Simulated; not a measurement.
# YOs2Si2, PBE: a self-consistent calculation at fixed positions

Program: an electronic-structure code (development build), plane waves with its own PAW datasets. The cell is disordered. It was generated, and needn't be a real material.

## Input

Lengths are in Å, energies in eV and positions fractional. Keys for the starting density, mixing and convergence are left out.

```yaml
crystal:
  lattice:
    - [4.131807, -0.632409, -0.386922]
    - [0.230795, 4.932519, -0.108345]
    - [1.21407, -0.427225, 4.035763]
  atoms:
    - { symbol: "Y", position: [0.200261, 0.382472, 0.543593] }
    - { symbol: Os, position: [0.6029, 0.209078, 0.938909] }
    - { symbol: Os, position: [0.486126, 0.710495, 0.031681] }
    - { symbol: Si, position: [0.05129, 0.000127, 0.059565] }
    - { symbol: Si, position: [0.724018, 0.854626, 0.501103] }
kpoints:
  mp_grid: { grid: [5, 4, 4], shift: [0.5, 0.5, 0.0] }
magnetization:
  spin_polarized: false
scf:
  occupations: { method: gaussian, width: 0.2317 }
hamiltonian:
  pseudopotentials: { kind: paw }
  xc: pbe
basis:
  ecutwfc: 420
```

## Result

- Free energy: -27888.4543 eV per cell, -5577.6909 eV per atom (its zero depends on the PAW datasets)
- Energy extrapolated to zero smearing: -27888.4079 eV per cell
- Valence electrons: 51
- k-points at the start of the run: 40
- Spin: not polarised

Electrons near each atom are the smooth valence density's integral over a sphere (radii in Å: Y 1.40, Os 1.40, Si 1.40). The spheres may overlap, only waves up to 11 Å⁻¹ are summed, and the values aren't ionic charges.

| Atom | Electrons |
|---|---|
| Y 1 | 9.16 |
| Os 2 | 15.31 |
| Os 3 | 15.26 |
| Si 4 | 4.07 |
| Si 5 | 3.89 |

Long-wave Fourier components of the smooth valence density, as its integral over the cell times exp(-iG·r), in electrons:

| h k l | d, Å | Re | Im |
|---|---|---|---|
| 0 1 0 | 4.894 | -1.80 | -3.45 |
| 0 0 1 | 4.125 | 15.4 | 3.25 |
| 1 0 0 | 4.091 | -17.2 | 0.60 |
| 0 1 -1 | 3.303 | -2.11 | 3.49 |
| 1 -1 0 | 3.274 | -1.53 | 9.57 |
| 1 0 1 | 3.249 | -18.3 | 7.13 |
| 0 1 1 | 3.024 | 10.2 | 2.91 |
| 1 1 0 | 3.019 | 2.00 | 2.66 |
| 1 -1 1 | 2.893 | -4.49 | -4.66 |
| 1 0 -1 | 2.651 | -13.2 | 7.70 |
| 1 1 1 | 2.552 | 4.88 | -3.65 |
| 0 2 0 | 2.447 | -11.7 | -2.48 |
| 1 1 -1 | 2.335 | 12.1 | -1.92 |
| 1 -1 -1 | 2.327 | -7.00 | 0.85 |

This state isn't known to be the ground state.
